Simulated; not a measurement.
# SbO3, BLYP: a self-consistent calculation at fixed positions

Program: an electronic-structure code (development build), plane waves with its own PAW datasets. The system is an isolated atom, molecule or cluster in a periodic box.

## Input

Lengths are in Å, energies in eV and positions fractional. Keys for the starting density, mixing and convergence are left out.

```yaml
crystal:
  lattice:
    - [10.537209, 0.0, 0.0]
    - [0.0, 10.537209, 0.0]
    - [0.0, 0.0, 10.537209]
  atoms:
    - { symbol: Sb, position: [0.5, 0.5, 0.5] }
    - { symbol: O, position: [0.658618768, 0.5, 0.565163257] }
    - { symbol: O, position: [0.420690616, 0.637367882, 0.565163257] }
    - { symbol: O, position: [0.420690616, 0.362632118, 0.565163257] }
kpoints:
  mp_grid: { grid: [1, 1, 1], shift: [0.0, 0.0, 0.0] }
magnetization:
  spin_polarized: true
scf:
  occupations: { method: fermi_dirac, width: 0.011 }
hamiltonian:
  pseudopotentials: { kind: paw }
  xc: blyp
basis:
  ecutwfc: 420
```

## Result

- Free energy: -8200.6828 eV per cell, -2050.1707 eV per atom (its zero depends on the PAW datasets)
- Energy extrapolated to zero smearing: -8200.6828 eV per cell
- Valence electrons: 33
- k-points at the start of the run: 1
- Spin: collinear
- Total spin moment of the cell: about 1.0 μB

Electrons near each atom are the smooth valence density's integral over a sphere (radii in Å: Sb 1.40, O 0.95). The spheres may overlap, only waves up to 11 Å⁻¹ are summed, and the values aren't ionic charges. The spin moments are the program's own, from other spheres that don't overlap.

| Atom | Electrons | Spin moment, μB |
|---|---|---|
| Sb 1 | 14.19 | -0.01 |
| O 2 | 5.53 | 0.28 |
| O 3 | 5.53 | 0.29 |
| O 4 | 5.53 | 0.29 |

Long-wave Fourier components of the smooth valence density, as its integral over the cell times exp(-iG·r), in electrons:

| h k l | d, Å | Re | Im |
|---|---|---|---|
| 0 0 1 | 10.537 | -30.3 | 7.34 |
| 0 1 0 | 10.537 | -27.4 | 0.00 |
| 1 0 0 | 10.537 | -27.4 | -0.72 |
| 0 1 1 | 7.451 | 25.3 | -5.47 |
| 0 1 -1 | 7.451 | 25.3 | 5.47 |
| 1 0 1 | 7.451 | 25.6 | -4.82 |
| 1 0 -1 | 7.451 | 25.0 | 6.11 |
| 1 1 0 | 7.451 | 22.7 | -1.32 |
| 1 -1 0 | 7.451 | 22.7 | -1.32 |
| 1 1 1 | 6.084 | -20.6 | 5.07 |
| 1 1 -1 | 6.084 | -21.6 | -2.72 |
| 1 -1 1 | 6.084 | -20.6 | 5.07 |
| 1 -1 -1 | 6.084 | -21.6 | -2.72 |
| 0 0 2 | 5.269 | 23.4 | -12.3 |

This state isn't known to be the ground state.
